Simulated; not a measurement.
# TlBiSe2, a composed functional: a self-consistent calculation at fixed positions

Program: an electronic-structure code (development build), plane waves with its own PAW datasets. The cell is a known structure type with other elements put in, then strained and with its atoms displaced. It was generated, and needn't be a real material.

## Input

Lengths are in Å, energies in eV and positions fractional. Keys for the starting density, mixing and convergence are left out.

```yaml
crystal:
  lattice:
    - [2.068052, 3.567106, 0.005214]
    - [-2.01507, 3.536517, 0.005189]
    - [-0.017616, -2.357205, 7.428598]
  atoms:
    - { symbol: Tl, position: [0.424862, 0.412031, 0.474788] }
    - { symbol: Bi, position: [0.138621, 0.941934, 0.037464] }
    - { symbol: Se, position: [0.204395, 0.315604, 0.78216] }
    - { symbol: Se, position: [0.743122, 0.767784, 0.226166] }
kpoints:
  mp_grid: { grid: [5, 5, 3], shift: [0.0, 0.0, 0.0] }
magnetization:
  spin_polarized: false
scf:
  occupations: { method: fermi_dirac }
  lower_state_search: "off"
hamiltonian:
  pseudopotentials: { kind: paw }
  xc:
    exchange: { pbe: { weight: 1.0, kappa: 1.144, mu: 0.1083 } }
    correlation: pbe
basis:
  ecutwfc: 420
```

## Result

- Free energy: -34275.4039 eV per cell, -8568.8510 eV per atom (its zero depends on the PAW datasets)
- Energy extrapolated to zero smearing: -34275.4025 eV per cell
- Valence electrons: 60
- k-points at the start of the run: 38
- Spin: not polarised

Electrons near each atom are the smooth valence density's integral over a sphere (radii in Å: Tl 1.40, Bi 1.40, Se 1.40). The spheres may overlap, only waves up to 11 Å⁻¹ are summed, and the values aren't ionic charges.

| Atom | Electrons |
|---|---|
| Tl 1 | 11.25 |
| Bi 2 | 12.88 |
| Se 3 | 14.90 |
| Se 4 | 15.24 |

Long-wave Fourier components of the smooth valence density, as its integral over the cell times exp(-iG·r), in electrons:

| h k l | d, Å | Re | Im |
|---|---|---|---|
| 0 0 1 | 7.432 | 6.69 | -4.93 |
| 0 0 2 | 3.716 | -6.62 | -0.48 |
| 1 0 0 | 3.519 | 1.55 | -10.0 |
| 1 1 -1 | 3.506 | 0.07 | -8.26 |
| 0 1 0 | 3.475 | -1.78 | -0.04 |
| 1 0 -1 | 3.392 | -7.41 | -7.06 |
| 1 1 0 | 3.387 | -11.5 | 4.63 |
| 0 1 -1 | 3.353 | -8.24 | 13.3 |
| 1 0 1 | 3.004 | 30.6 | 0.11 |
| 1 1 -2 | 2.991 | 33.7 | 3.29 |
| 0 1 1 | 2.976 | 32.6 | -0.44 |
| 1 1 1 | 2.782 | -1.27 | -10.2 |
| 1 0 -2 | 2.781 | -8.76 | -5.86 |
| 0 1 -2 | 2.760 | -5.37 | 4.71 |

This state isn't known to be the ground state.
